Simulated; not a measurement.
# PrO2, LDA +U with spin-orbit coupling: a self-consistent calculation at fixed positions

Program: an electronic-structure code (development build), plane waves with its own PAW datasets. The cell is a known structure type with other elements put in, at an estimated volume. It was generated, and needn't be a real material.

## Input

Lengths are in Å, energies in eV and positions fractional. Keys for the starting density, mixing and convergence are left out.

```yaml
crystal:
  lattice:
    - [0.0, 2.73135856, 2.73135856]
    - [2.73135856, 0.0, 2.73135856]
    - [2.73135856, 2.73135856, 0.0]
  atoms:
    - { symbol: Pr, position: [0.0, 0.0, 0.0] }
    - { symbol: O, position: [0.25, 0.25, 0.25] }
    - { symbol: O, position: [0.75, 0.75, 0.75] }
kpoints:
  mp_grid: { grid: [6, 6, 6], shift: [0.0, 0.0, 0.0] }
magnetization:
  noncollinear: true
  spin_orbit: true
scf:
  occupations: { method: fermi_dirac, width: 0.0426 }
hamiltonian:
  pseudopotentials: { kind: paw_fr }
  xc: lda
  hubbard:
    projectors: all-electron-ortho-atomic
    sites: [{ species: Pr, l: f, u_eff: 2.42 }]
basis:
  ecutwfc: 420
```

## Result

- Free energy: -7871.9426 eV per cell, -2623.9809 eV per atom (its zero depends on the PAW datasets)
- Energy extrapolated to zero smearing: -7871.9297 eV per cell
- Valence electrons: 25
- k-points at the start of the run: 112 (the crystal's symmetry wasn't imposed)
- Spin: spinor wavefunctions, with every site's spin moment under 0.01 μB

Electrons near each atom are the smooth valence density's integral over a sphere (radii in Å: Pr 1.40, O 0.95). The spheres may overlap, only waves up to 11 Å⁻¹ are summed, and the values aren't ionic charges.

| Atom | Electrons |
|---|---|
| Pr 1 | 10.45 |
| O 2 | 5.63 |
| O 3 | 5.63 |

Eigenvalues of the Hubbard occupation matrices (spin and orbital together):

- Pr 1 4f: 0.04 0.04 0.04 0.04 0.04 0.04 0.05 0.05 0.07 0.07 0.17 0.17 0.61 0.61

Long-wave Fourier components of the smooth valence density, as its integral over the cell times exp(-iG·r), in electrons:

| h k l | d, Å | Re | Im |
|---|---|---|---|
| 0 0 1 | 3.154 | 5.93 | 0.00 |
| 0 1 0 | 3.154 | 5.93 | 0.00 |
| 1 0 0 | 3.154 | 5.93 | 0.00 |
| 1 1 1 | 3.154 | 5.93 | 0.00 |
| 0 1 1 | 2.731 | -3.67 | 0.00 |
| 1 0 1 | 2.731 | -3.67 | 0.00 |
| 1 1 0 | 2.731 | -3.67 | 0.00 |
| 0 1 -1 | 1.931 | 7.76 | 0.00 |
| 1 0 -1 | 1.931 | 7.76 | 0.00 |
| 1 1 2 | 1.931 | 7.76 | 0.00 |
| 1 2 1 | 1.931 | 7.76 | 0.00 |
| 1 -1 0 | 1.931 | 7.76 | 0.00 |
| 2 1 1 | 1.931 | 7.76 | 0.00 |
| 0 1 2 | 1.647 | 0.98 | 0.00 |

A later search on this cell and these settings reached a state 169 meV per atom lower, so the state above isn't the ground state. An open f shell has many self-consistent states, and a run often ends in a higher one.
